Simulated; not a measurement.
# Sm2V2N8, PBE: a self-consistent calculation at fixed positions

Program: an electronic-structure code (development build), plane waves with its own PAW datasets. The cell is disordered. It was generated, and needn't be a real material.

## Input

Lengths are in Å, energies in eV and positions fractional. Keys for the starting density, mixing and convergence are left out.

```yaml
crystal:
  lattice:
    - [5.829822, -0.464126, 0.172868]
    - [-0.7264, 6.015904, 1.030678]
    - [0.580608, -0.121267, 5.445563]
  atoms:
    - { symbol: Sm, position: [0.103766, 0.883383, 0.827721] }
    - { symbol: Sm, position: [0.650007, 0.269179, 0.73348] }
    - { symbol: V, position: [0.34757, 0.239135, 0.284044] }
    - { symbol: V, position: [0.925708, 0.394555, 0.173505] }
    - { symbol: "N", position: [0.283865, 0.466159, 0.869953] }
    - { symbol: "N", position: [0.038595, 0.678827, 0.424512] }
    - { symbol: "N", position: [0.65519, 0.027585, 0.221863] }
    - { symbol: "N", position: [0.586524, 0.867589, 0.553201] }
    - { symbol: "N", position: [0.551065, 0.842438, 0.990495] }
    - { symbol: "N", position: [0.600979, 0.619119, 0.238659] }
    - { symbol: "N", position: [0.128632, 0.419252, 0.593451] }
    - { symbol: "N", position: [0.909769, 0.93999, 0.405077] }
kpoints:
  mp_grid: { grid: [3, 3, 4], shift: [0.5, 0.0, 0.5] }
magnetization:
  spin_polarized: false
scf:
  occupations: { method: fermi_dirac }
  lower_state_search: "off"
hamiltonian:
  pseudopotentials: { kind: paw }
  xc: pbe
basis:
  ecutwfc: 420
```

## Result

- Free energy: -25357.3003 eV per cell, -2113.1084 eV per atom (its zero depends on the PAW datasets)
- Energy extrapolated to zero smearing: -25356.4376 eV per cell
- Valence electrons: 98
- k-points at the start of the run: 18
- Spin: not polarised

Electrons near each atom are the smooth valence density's integral over a sphere (radii in Å: Sm 1.40, V 1.40, N 1.02). The spheres may overlap, only waves up to 11 Å⁻¹ are summed, and the values aren't ionic charges.

| Atom | Electrons |
|---|---|
| Sm 1 | 13.53 |
| Sm 2 | 13.63 |
| V 3 | 11.65 |
| V 4 | 11.69 |
| N 5 | 4.39 |
| N 6 | 4.40 |
| N 7 | 4.44 |
| N 8 | 4.31 |
| N 9 | 4.36 |
| N 10 | 4.29 |
| N 11 | 4.39 |
| N 12 | 4.38 |

Long-wave Fourier components of the smooth valence density, as its integral over the cell times exp(-iG·r), in electrons:

| h k l | d, Å | Re | Im |
|---|---|---|---|
| 0 1 0 | 5.953 | 0.36 | -10.5 |
| 1 0 0 | 5.664 | 2.19 | 2.19 |
| 0 0 1 | 5.354 | 0.44 | -2.55 |
| 1 -1 0 | 4.623 | -7.13 | -7.00 |
| 0 1 1 | 4.349 | -6.68 | 7.66 |
| 1 0 1 | 4.261 | 2.91 | -1.15 |
| 1 1 0 | 3.727 | -2.30 | 10.3 |
| 0 1 -1 | 3.693 | 4.37 | -4.93 |
| 1 0 -1 | 3.603 | -3.32 | -1.42 |
| 1 -1 1 | 3.515 | 3.80 | -6.26 |
| 1 -1 -1 | 3.483 | -11.0 | 6.44 |
| 1 1 1 | 3.417 | -2.36 | 14.8 |
| 0 2 0 | 2.977 | -7.07 | 23.0 |
| 1 -2 0 | 2.901 | 11.1 | -11.7 |

This state isn't known to be the ground state.
